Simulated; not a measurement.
# BaSnAgSe4, r2SCAN0: a self-consistent calculation at fixed positions

Program: an electronic-structure code (development build), plane waves with its own PAW datasets. The cell is a crystal's, with a point defect. It was generated, and needn't be a real material.

## Input

Lengths are in Å, energies in eV and positions fractional. Keys for the starting density, mixing and convergence are left out.

```yaml
crystal:
  lattice:
    - [-3.568879, 3.732832, 4.142265]
    - [3.56681, -3.752146, 4.157871]
    - [3.563307, 3.746859, -4.159637]
  atoms:
    - { symbol: Ba, position: [0.017927, 0.005518, 0.016987] }
    - { symbol: Sn, position: [0.505042, 0.501908, 0.995925] }
    - { symbol: Ag, position: [0.672287, 0.191564, 0.49094] }
    - { symbol: Se, position: [0.546518, 0.547097, 0.421207] }
    - { symbol: Se, position: [0.14508, 0.129544, 0.602086] }
    - { symbol: Se, position: [0.485052, 0.879391, 0.997622] }
    - { symbol: Se, position: [0.874741, 0.488788, 0.004236] }
kpoints:
  mp_grid: { grid: [2, 2, 2], shift: [0, 0, 0] }
magnetization:
  spin_polarized: false
scf:
  occupations: { method: fermi_dirac }
hamiltonian:
  pseudopotentials: { kind: paw }
  xc: r2scan0
basis:
  ecutwfc: 500
```

## Result

The hybrid ran on the mesh above. Its free energy and density were then corrected to a 3×4×4 mesh, by adding the change that an r2SCAN run showed between the two meshes.

- Free energy: -41522.2082 eV per cell, -5931.7440 eV per atom (its zero depends on the PAW datasets)
- Valence electrons: 107
- k-points at the start of the run: 8
- Spin: not polarised

Electrons near each atom are the smooth valence density's integral over a sphere (radii in Å: Ba 1.40, Sn 1.40, Ag 1.40, Se 1.40). The spheres may overlap, only waves up to 11 Å⁻¹ are summed, and the values aren't ionic charges.

| Atom | Electrons |
|---|---|
| Ba 1 | 7.29 |
| Sn 2 | 12.33 |
| Ag 3 | 17.93 |
| Se 4 | 14.95 |
| Se 5 | 15.01 |
| Se 6 | 15.03 |
| Se 7 | 15.06 |

Long-wave Fourier components of the smooth valence density, as its integral over the cell times exp(-iG·r), in electrons:

| h k l | d, Å | Re | Im |
|---|---|---|---|
| 0 1 -1 | 5.569 | -17.3 | 17.3 |
| 1 0 0 | 5.544 | -21.4 | 15.8 |
| 1 0 -1 | 5.410 | -5.73 | -11.4 |
| 0 1 0 | 5.407 | -6.32 | -12.9 |
| 1 -1 0 | 5.165 | 7.72 | -4.58 |
| 0 0 1 | 5.157 | 5.64 | 0.23 |
| 1 1 -1 | 4.150 | -24.1 | -8.45 |
| 1 -1 1 | 3.740 | -11.0 | 3.76 |
| 1 -1 -1 | 3.565 | -11.5 | -0.53 |
| 0 2 -1 | 3.240 | 23.2 | 41.0 |
| 1 1 -2 | 3.239 | 17.7 | -25.3 |
| 2 0 -1 | 3.231 | 21.6 | 43.4 |
| 1 1 0 | 3.228 | 13.8 | -25.7 |
| 1 -2 1 | 3.082 | 1.64 | 36.6 |

This state isn't known to be the ground state.
